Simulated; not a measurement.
# Cs, r2SCAN: a self-consistent calculation at fixed positions

Program: an electronic-structure code (development build), plane waves with its own PAW datasets. The system is an isolated atom, molecule or cluster in a periodic box.

## Input

Lengths are in Å, energies in eV and positions fractional. Keys for the starting density, mixing and convergence are left out.

```yaml
crystal:
  lattice:
    - [11.362474, 0.0, 0.0]
    - [0.0, 11.978648, 0.0]
    - [0.0, 0.0, 9.668582]
  atoms:
    - { symbol: Cs, position: [0.792783, 0.100596, 0.697994] }
kpoints:
  mp_grid: { grid: [1, 1, 1], shift: [0.0, 0.0, 0.0] }
magnetization:
  spin_polarized: false
scf:
  occupations: { method: fermi_dirac, width: 0.065 }
  lower_state_search: "off"
hamiltonian:
  pseudopotentials: { kind: paw }
  xc: r2scan
basis:
  ecutwfc: 500
```

## Result

- Free energy: -5685.2113 eV per cell, -5685.2113 eV per atom (its zero depends on the PAW datasets)
- Energy extrapolated to zero smearing: -5685.1663 eV per cell
- Valence electrons: 9
- k-points at the start of the run: 1
- Spin: not polarised

Electrons near each atom are the smooth valence density's integral over a sphere (radii in Å: Cs 1.40). The spheres may overlap, only waves up to 11 Å⁻¹ are summed, and the values aren't ionic charges.

| Atom | Electrons |
|---|---|
| Cs 1 | 6.65 |

Long-wave Fourier components of the smooth valence density, as its integral over the cell times exp(-iG·r), in electrons:

| h k l | d, Å | Re | Im |
|---|---|---|---|
| 0 1 0 | 11.979 | 6.54 | -4.79 |
| 1 0 0 | 11.363 | 2.13 | 7.72 |
| 0 0 1 | 9.669 | -2.44 | 7.20 |
| 1 1 0 | 8.244 | 5.76 | 4.57 |
| 1 -1 0 | 8.244 | -2.61 | 6.88 |
| 0 1 1 | 7.524 | 2.12 | 6.72 |
| 0 1 -1 | 7.524 | -5.77 | -4.05 |
| 1 0 1 | 7.364 | -6.97 | -0.40 |
| 1 0 -1 | 7.364 | 5.78 | -3.92 |
| 1 1 1 | 6.273 | -5.47 | 3.54 |
| 1 1 -1 | 6.273 | 2.19 | -6.13 |
| 1 -1 1 | 6.273 | -5.02 | -4.14 |
| 1 -1 -1 | 6.273 | 6.51 | 0.24 |
| 0 2 0 | 5.989 | 1.94 | -6.12 |

This state isn't known to be the ground state.
